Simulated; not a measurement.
# Te2Ce, r2SCAN: a self-consistent calculation at fixed positions

Program: an electronic-structure code (development build), plane waves with its own PAW datasets. The cell is a known structure type with other elements put in, then strained and with its atoms displaced. It was generated, and needn't be a real material.

## Input

Lengths are in Å, energies in eV and positions fractional. Keys for the starting density, mixing and convergence are left out.

```yaml
crystal:
  lattice:
    - [1.830454, 3.115059, -0.066444]
    - [1.632506, -3.000769, 0.004953]
    - [0.144209, 0.096675, -8.337434]
  atoms:
    - { symbol: Te, position: [0.521001, 0.993001, 0.667565] }
    - { symbol: Te, position: [0.031178, 0.520091, 0.342286] }
    - { symbol: Ce, position: [0.013458, 0.986077, 0.002364] }
kpoints:
  mp_grid: { grid: [6, 6, 2], shift: [0.0, 0.5, 0.0] }
magnetization:
  spin_polarized: false
scf:
  occupations: { method: fermi_dirac }
  lower_state_search: standard
hamiltonian:
  pseudopotentials: { kind: paw }
  xc: r2scan
basis:
  ecutwfc: 500
```

## Result

- Free energy: -20580.2016 eV per cell, -6860.0672 eV per atom (its zero depends on the PAW datasets)
- Energy extrapolated to zero smearing: -20580.1151 eV per cell
- Valence electrons: 44
- k-points at the start of the run: 36
- Spin: not polarised

Electrons near each atom are the smooth valence density's integral over a sphere (radii in Å: Te 1.40, Ce 1.40). The spheres may overlap, only waves up to 11 Å⁻¹ are summed, and the values aren't ionic charges.

| Atom | Electrons |
|---|---|
| Te 1 | 14.02 |
| Te 2 | 14.02 |
| Ce 3 | 9.37 |

Long-wave Fourier components of the smooth valence density, as its integral over the cell times exp(-iG·r), in electrons:

| h k l | d, Å | Re | Im |
|---|---|---|---|
| 0 0 1 | 8.332 | -5.00 | 0.32 |
| 0 0 2 | 4.166 | -3.81 | 0.47 |
| 1 0 0 | 3.095 | 4.65 | -1.02 |
| 1 -1 0 | 3.052 | -14.3 | 1.54 |
| 1 0 1 | 2.941 | 1.34 | -15.6 |
| 0 1 0 | 2.927 | 4.38 | 1.95 |
| 1 -1 1 | 2.886 | 12.6 | -2.10 |
| 1 0 -1 | 2.863 | 6.19 | 15.2 |
| 1 -1 -1 | 2.846 | 14.0 | -1.57 |
| 0 1 1 | 2.778 | 4.90 | 14.4 |
| 0 0 3 | 2.777 | 21.2 | -1.77 |
| 0 1 -1 | 2.746 | 3.62 | -15.1 |
| 1 0 2 | 2.535 | 6.38 | 13.5 |
| 1 -1 2 | 2.488 | 10.7 | -2.03 |

This state isn't known to be the ground state.
